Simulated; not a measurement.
# SrMnO3, r2SCAN50: a self-consistent calculation at fixed positions

Program: an electronic-structure code (development build), plane waves with its own PAW datasets. The cell is a known structure type with other elements put in, at an estimated volume. It was generated, and needn't be a real material.

## Input

Lengths are in Å, energies in eV and positions fractional. Keys for the starting density, mixing and convergence are left out.

```yaml
crystal:
  lattice:
    - [3.87081634, 0.0, 0.0]
    - [0.0, 3.87081634, 0.0]
    - [0.0, 0.0, 3.90239009]
  atoms:
    - { symbol: Sr, position: [0.0, 0.0, 0.0] }
    - { symbol: Mn, position: [0.5, 0.5, 0.522], spin: 4.5 }
    - { symbol: O, position: [0.5, 0.5, 0.979] }
    - { symbol: O, position: [0.5, 0.0, 0.488] }
    - { symbol: O, position: [0.0, 0.5, 0.488] }
kpoints:
  mp_grid: { grid: [5, 5, 5], shift: [0, 0, 0] }
magnetization:
  spin_polarized: true
scf:
  occupations: { method: fermi_dirac }
hamiltonian:
  pseudopotentials: { kind: paw }
  xc: r2scan50
basis:
  ecutwfc: 500
```

## Result

- Free energy: -9162.9784 eV per cell, -1832.5957 eV per atom (its zero depends on the PAW datasets)
- Energy extrapolated to zero smearing: -9162.9784 eV per cell
- Valence electrons: 43
- k-points at the start of the run: 18
- Spin: collinear
- Total spin moment of the cell: about 3.0 μB

Electrons near each atom are the smooth valence density's integral over a sphere (radii in Å: Sr 1.40, Mn 1.40, O 0.95). The spheres may overlap, only waves up to 11 Å⁻¹ are summed, and the values aren't ionic charges. The spin moments are the program's own, from other spheres that don't overlap.

| Atom | Electrons | Spin moment, μB |
|---|---|---|
| Sr 1 | 8.01 | 0.00 |
| Mn 2 | 15.37 | 2.83 |
| O 3 | 5.78 | -0.13 |
| O 4 | 5.78 | -0.07 |
| O 5 | 5.78 | -0.07 |

Long-wave Fourier components of the smooth valence density, as the integral over the cell of the density times exp(-iG·r), in electrons:

| h k l | d, Å | Re | Im |
|---|---|---|---|
| 0 0 1 | 3.902 | -10.5 | 1.50 |
| 0 1 0 | 3.871 | -10.5 | 0.00 |
| 1 0 0 | 3.871 | -10.5 | 0.00 |
| 0 1 1 | 2.748 | 9.28 | -1.92 |
| 0 1 -1 | 2.748 | 9.28 | 1.92 |
| 1 0 1 | 2.748 | 9.28 | -1.92 |
| 1 0 -1 | 2.748 | 9.28 | 1.92 |
| 1 1 0 | 2.737 | 9.26 | 0.00 |
| 1 -1 0 | 2.737 | 9.26 | 0.00 |
| 1 1 1 | 2.241 | 5.40 | 2.17 |
| 1 1 -1 | 2.241 | 5.40 | -2.17 |
| 1 -1 1 | 2.241 | 5.40 | 2.17 |
| 1 -1 -1 | 2.241 | 5.40 | -2.17 |
| 0 0 2 | 1.951 | 17.7 | -0.29 |

This state isn't known to be the ground state.
